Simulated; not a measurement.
# Nb2S2C, PBE: a self-consistent calculation at fixed positions

Program: an electronic-structure code (development build), plane waves with its own PAW datasets. The cell matches entry 1532143 of the Crystallography Open Database, at 0.978 times its volume per atom.

## Input

Lengths are in Å, energies in eV and positions fractional. Keys for the starting density, mixing and convergence are left out.

```yaml
crystal:
  lattice:
    - [1.624666, 2.813997, 0.0]
    - [-1.624666, 2.813997, 0.0]
    - [0.0, -1.875998, 8.424375]
  atoms:
    - { symbol: Nb, position: [0.374, 0.374, 0.122] }
    - { symbol: Nb, position: [0.626, 0.626, 0.878] }
    - { symbol: S, position: [0.23, 0.23, 0.69] }
    - { symbol: S, position: [0.77, 0.77, 0.31] }
    - { symbol: C, position: [0.0, 0.0, 0.0] }
kpoints:
  mp_grid: { grid: [6, 6, 2], shift: [0.0, 0.0, 0.5] }
magnetization:
  spin_polarized: false
scf:
  occupations: { method: cold, width: 0.0331 }
  lower_state_search: "off"
hamiltonian:
  pseudopotentials: { kind: paw }
  xc: pbe
basis:
  ecutwfc: 420
```

## Result

- Free energy: -11163.2419 eV per cell, -2232.6484 eV per atom (its zero depends on the PAW datasets)
- Energy extrapolated to zero smearing: -11163.2419 eV per cell
- Valence electrons: 42
- k-points at the start of the run: 21
- Spin: not polarised

Electrons near each atom are the smooth valence density's integral over a sphere (radii in Å: Nb 1.40, S 1.32, C 1.06). The spheres may overlap, only waves up to 11 Å⁻¹ are summed, and the values aren't ionic charges.

| Atom | Electrons |
|---|---|
| Nb 1 | 11.97 |
| Nb 2 | 11.97 |
| S 3 | 5.45 |
| S 4 | 5.45 |
| C 5 | 4.25 |

Long-wave Fourier components of the smooth valence density, as its integral over the cell times exp(-iG·r), in electrons:

| h k l | d, Å | Re | Im |
|---|---|---|---|
| 0 0 1 | 8.424 | 16.7 | 0.00 |
| 0 0 2 | 4.212 | -1.91 | 0.00 |
| 0 0 3 | 2.808 | -1.95 | 0.00 |
| 0 1 0 | 2.797 | -5.99 | 0.00 |
| 1 0 0 | 2.797 | -5.99 | 0.00 |
| 1 1 -1 | 2.797 | -5.99 | 0.00 |
| 0 1 -1 | 2.747 | -2.30 | 0.00 |
| 1 0 -1 | 2.747 | -2.30 | 0.00 |
| 1 1 0 | 2.747 | -2.30 | 0.00 |
| 0 1 1 | 2.571 | -5.80 | 0.00 |
| 1 0 1 | 2.571 | -5.80 | 0.00 |
| 1 1 -2 | 2.571 | -5.79 | 0.00 |
| 0 1 -2 | 2.459 | 11.0 | 0.00 |
| 1 0 -2 | 2.459 | 11.0 | 0.00 |

This state isn't known to be the ground state.
